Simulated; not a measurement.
# Th2O2S2, HSE06: a self-consistent calculation at fixed positions

Program: an electronic-structure code (development build), plane waves with its own PAW datasets. The cell is a known structure type with other elements put in, at an estimated volume. It was generated, and needn't be a real material.

## Input

Lengths are in Å, energies in eV and positions fractional. Keys for the starting density, mixing and convergence are left out.

```yaml
crystal:
  lattice:
    - [3.953995, 0.0, 0.0]
    - [0.0, 3.953995, 0.0]
    - [0.0, 0.0, 6.878401]
  atoms:
    - { symbol: Th, position: [0.0, 0.5, 0.2] }
    - { symbol: Th, position: [0.5, 0.0, 0.8] }
    - { symbol: O, position: [0.0, 0.0, 0.0] }
    - { symbol: O, position: [0.5, 0.5, 0.0] }
    - { symbol: S, position: [0.0, 0.5, 0.638] }
    - { symbol: S, position: [0.5, 0.0, 0.362] }
kpoints:
  mp_grid: { grid: [3, 3, 2], shift: [0, 0, 0] }
magnetization:
  spin_polarized: false
scf:
  occupations: { method: fermi_dirac, width: 0.0137 }
hamiltonian:
  pseudopotentials: { kind: paw }
  xc: hse06
basis:
  ecutwfc: 420
```

## Result

The hybrid ran on the mesh above. Its free energy and density were then corrected to a 5×5×3 mesh, by adding the change that a PBE run showed between the two meshes.

- Free energy: -29425.6235 eV per cell, -4904.2706 eV per atom (its zero depends on the PAW datasets)
- Valence electrons: 48
- k-points at the start of the run: 6
- Spin: not polarised

Electrons near each atom are the smooth valence density's integral over a sphere (radii in Å: Th 1.40, O 0.95, S 1.32). The spheres may overlap, only waves up to 11 Å⁻¹ are summed, and the values aren't ionic charges.

| Atom | Electrons |
|---|---|
| Th 1 | 8.44 |
| Th 2 | 8.44 |
| O 3 | 5.78 |
| O 4 | 5.78 |
| S 5 | 5.44 |
| S 6 | 5.44 |

Long-wave Fourier components of the smooth valence density, as its integral over the cell times exp(-iG·r), in electrons:

| h k l | d, Å | Re | Im |
|---|---|---|---|
| 0 0 1 | 6.878 | 10.5 | 0.00 |
| 0 0 2 | 3.439 | 0.89 | 0.00 |
| 0 1 1 | 3.428 | 0.00 | 4.11 |
| 0 1 -1 | 3.428 | 0.00 | -4.11 |
| 1 0 1 | 3.428 | 0.00 | -4.11 |
| 1 0 -1 | 3.428 | 0.00 | 4.11 |
| 1 1 0 | 2.796 | -2.59 | 0.00 |
| 1 -1 0 | 2.796 | -2.59 | 0.00 |
| 0 1 2 | 2.595 | 0.00 | 7.15 |
| 0 1 -2 | 2.595 | 0.00 | -7.15 |
| 1 0 2 | 2.595 | 0.00 | -7.15 |
| 1 0 -2 | 2.595 | 0.00 | 7.15 |
| 1 1 1 | 2.590 | 9.07 | 0.00 |
| 1 1 -1 | 2.590 | 9.07 | 0.00 |

This state isn't known to be the ground state.
